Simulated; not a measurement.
# C, B3LYP: a self-consistent calculation at fixed positions

Program: an electronic-structure code (development build), plane waves with its own PAW datasets. The system is an isolated atom, molecule or cluster in a periodic box.

## Input

Lengths are in Å, energies in eV and positions fractional. Keys for the starting density, mixing and convergence are left out.

```yaml
crystal:
  lattice:
    - [10.819587, 0.0, 0.0]
    - [0.0, 10.819587, 0.0]
    - [0.0, 0.0, 10.819587]
  atoms:
    - { symbol: C, position: [0.5, 0.5, 0.5], spin: 2.0 }
kpoints:
  mp_grid: { grid: [1, 1, 1], shift: [0, 0, 0] }
magnetization:
  spin_polarized: true
scf:
  occupations: { method: fermi_dirac, width: 0.0186 }
hamiltonian:
  pseudopotentials: { kind: paw }
  xc: b3lyp
basis:
  ecutwfc: 420
```

## Result

- Free energy: -244.7917 eV per cell, -244.7917 eV per atom (its zero depends on the PAW datasets)
- Valence electrons: 4
- Spin: collinear
- Total spin moment of the cell: about 2.0 μB

Electrons near each atom are the smooth valence density's integral over a sphere (radii in Å: C 1.06). The spheres may overlap, only waves up to 11 Å⁻¹ are summed, and the values aren't ionic charges. The spin moments are the program's own, from other spheres that don't overlap.

| Atom | Electrons | Spin moment, μB |
|---|---|---|
| C 1 | 2.90 | 2.00 |

Long-wave Fourier components of the smooth valence density, as its integral over the cell times exp(-iG·r), in electrons:

| h k l | d, Å | Re | Im |
|---|---|---|---|
| 0 0 1 | 10.820 | -3.80 | 0.00 |
| 0 1 0 | 10.820 | -3.77 | 0.00 |
| 1 0 0 | 10.820 | -3.80 | 0.00 |
| 0 1 1 | 7.651 | 3.58 | 0.00 |
| 0 1 -1 | 7.651 | 3.58 | 0.00 |
| 1 0 1 | 7.651 | 3.56 | 0.00 |
| 1 0 -1 | 7.651 | 3.68 | 0.00 |
| 1 1 0 | 7.651 | 3.59 | 0.00 |
| 1 -1 0 | 7.651 | 3.59 | 0.00 |
| 1 1 1 | 6.247 | -3.36 | 0.00 |
| 1 1 -1 | 6.247 | -3.47 | 0.00 |
| 1 -1 1 | 6.247 | -3.36 | 0.00 |
| 1 -1 -1 | 6.247 | -3.47 | 0.00 |
| 0 0 2 | 5.410 | 3.27 | 0.00 |

This state isn't known to be the ground state.
